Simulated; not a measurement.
# Ca3Li3Pb3, PBE: a self-consistent calculation at fixed positions

Program: an electronic-structure code (development build), plane waves with its own PAW datasets. The cell is strained, with displaced atoms. It was generated, and needn't be a real material.

## Input

Lengths are in Å, energies in eV and positions fractional. Keys for the starting density, mixing and convergence are left out.

```yaml
crystal:
  lattice:
    - [2.497631, 4.267119, 0.047951]
    - [-2.509559, 4.274005, 0.089946]
    - [-0.093559, 0.177369, 11.053881]
  atoms:
    - { symbol: Ca, position: [0.976908, 0.044868, 0.333281] }
    - { symbol: Ca, position: [0.065249, 0.879967, 0.676228] }
    - { symbol: Ca, position: [0.971868, 0.975538, 0.990871] }
    - { symbol: Li, position: [0.629576, 0.765023, 0.231751] }
    - { symbol: Li, position: [0.641105, 0.620851, 0.815644] }
    - { symbol: Li, position: [0.352782, 0.369429, 0.52169] }
    - { symbol: Pb, position: [0.354429, 0.295255, 0.177658] }
    - { symbol: Pb, position: [0.299018, 0.335094, 0.851902] }
    - { symbol: Pb, position: [0.679537, 0.653384, 0.505345] }
kpoints:
  mp_grid: { grid: [4, 4, 2], shift: [0.0, 0.0, 0.5] }
magnetization:
  spin_polarized: false
scf:
  occupations: { method: fermi_dirac }
  lower_state_search: "off"
hamiltonian:
  pseudopotentials: { kind: paw }
  xc: pbe
basis:
  ecutwfc: 420
```

## Result

- Free energy: -41786.8555 eV per cell, -4642.9839 eV per atom (its zero depends on the PAW datasets)
- Energy extrapolated to zero smearing: -41786.7957 eV per cell
- Valence electrons: 81
- k-points at the start of the run: 16
- Spin: not polarised

Electrons near each atom are the smooth valence density's integral over a sphere (radii in Å: Ca 1.40, Li 1.40, Pb 1.40). The spheres may overlap, only waves up to 11 Å⁻¹ are summed, and the values aren't ionic charges.

| Atom | Electrons |
|---|---|
| Ca 1 | 8.43 |
| Ca 2 | 8.45 |
| Ca 3 | 8.39 |
| Li 4 | 2.88 |
| Li 5 | 2.69 |
| Li 6 | 2.69 |
| Pb 7 | 12.14 |
| Pb 8 | 12.18 |
| Pb 9 | 12.16 |

Long-wave Fourier components of the smooth valence density, as its integral over the cell times exp(-iG·r), in electrons:

| h k l | d, Å | Re | Im |
|---|---|---|---|
| 0 0 1 | 11.048 | -0.39 | 0.13 |
| 0 0 2 | 5.524 | -1.47 | 3.23 |
| 0 1 0 | 4.323 | 2.38 | -3.93 |
| 1 0 0 | 4.314 | 2.74 | -7.49 |
| 1 1 0 | 4.269 | 0.48 | 9.22 |
| 0 1 1 | 4.069 | -3.40 | -19.3 |
| 1 1 1 | 4.026 | -2.37 | 16.3 |
| 1 0 1 | 4.021 | 4.64 | -10.2 |
| 1 0 -1 | 4.016 | -2.82 | -16.1 |
| 0 1 -1 | 3.985 | 10.3 | -10.3 |
| 1 1 -1 | 3.940 | -0.08 | 12.9 |
| 0 0 3 | 3.683 | -11.9 | 7.98 |
| 0 1 2 | 3.457 | 2.63 | 8.76 |
| 1 1 2 | 3.432 | 3.74 | -7.42 |

This state isn't known to be the ground state.
